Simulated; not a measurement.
# Ti4O6, a composed functional: a self-consistent calculation at fixed positions

Program: an electronic-structure code (development build), plane waves with its own PAW datasets. The cell is strained, with displaced atoms. It was generated, and needn't be a real material.

## Input

Lengths are in Å, energies in eV and positions fractional. Keys for the starting density, mixing and convergence are left out.

```yaml
crystal:
  lattice:
    - [5.47151197, -0.04228284, 0.00315638]
    - [2.95821059, 4.57255214, 0.04622072]
    - [2.98355849, 1.64370198, 4.29294599]
  atoms:
    - { symbol: Ti, position: [0.10386216, 0.09288894, 0.10125021] }
    - { symbol: Ti, position: [0.39787751, 0.40690232, 0.40826896] }
    - { symbol: Ti, position: [0.88936584, 0.89116171, 0.90571413] }
    - { symbol: Ti, position: [0.60917911, 0.58163314, 0.60148917] }
    - { symbol: O, position: [0.67980254, 0.81163492, 0.25791811] }
    - { symbol: O, position: [0.25405744, 0.6787696, 0.79940441] }
    - { symbol: O, position: [0.8099234, 0.24627668, 0.68822106] }
    - { symbol: O, position: [0.30153344, 0.21162054, 0.73471883] }
    - { symbol: O, position: [0.75445854, 0.30076935, 0.20881892] }
    - { symbol: O, position: [0.19682996, 0.75314734, 0.29531076] }
kpoints:
  mp_grid: { grid: [4, 4, 4], shift: [0.5, 0.0, 0.0] }
magnetization:
  spin_polarized: false
scf:
  occupations: { method: fermi_dirac, width: 0.0493 }
  lower_state_search: "off"
hamiltonian:
  pseudopotentials: { kind: paw }
  xc: { exchange: { b88: 0.23, rpw86: 0.77 }, correlation: pbe }
basis:
  ecutwfc: 420
```

## Result

- Free energy: -13487.0884 eV per cell, -1348.7088 eV per atom (its zero depends on the PAW datasets)
- Energy extrapolated to zero smearing: -13487.0840 eV per cell
- Valence electrons: 84
- k-points at the start of the run: 32
- Spin: not polarised

Electrons near each atom are the smooth valence density's integral over a sphere (radii in Å: Ti 1.40, O 0.95). The spheres may overlap, only waves up to 11 Å⁻¹ are summed, and the values aren't ionic charges.

| Atom | Electrons |
|---|---|
| Ti 1 | 15.19 |
| Ti 2 | 15.79 |
| Ti 3 | 14.71 |
| Ti 4 | 15.55 |
| O 5 | 6.31 |
| O 6 | 6.16 |
| O 7 | 6.40 |
| O 8 | 6.46 |
| O 9 | 6.23 |
| O 10 | 6.45 |

Long-wave Fourier components of the smooth valence density, as its integral over the cell times exp(-iG·r), in electrons:

| h k l | d, Å | Re | Im |
|---|---|---|---|
| 1 1 1 | 4.561 | -2.82 | -0.43 |
| 1 0 0 | 4.327 | -0.39 | 0.33 |
| 0 0 1 | 4.275 | -1.38 | -0.13 |
| 0 1 0 | 4.267 | -1.36 | -0.29 |
| 0 1 1 | 3.808 | 21.2 | -0.15 |
| 1 0 1 | 3.769 | 19.2 | -0.29 |
| 1 1 0 | 3.733 | 19.3 | 0.68 |
| 1 1 2 | 2.734 | -29.2 | -0.11 |
| 2 1 1 | 2.732 | -29.6 | -1.16 |
| 1 2 1 | 2.716 | -27.8 | -1.04 |
| 1 -1 0 | 2.627 | 17.5 | 0.58 |
| 1 0 -1 | 2.618 | 17.6 | -0.04 |
| 0 1 -1 | 2.579 | 16.8 | 3.54 |
| 1 2 2 | 2.353 | 1.64 | -1.32 |

This state isn't known to be the ground state.
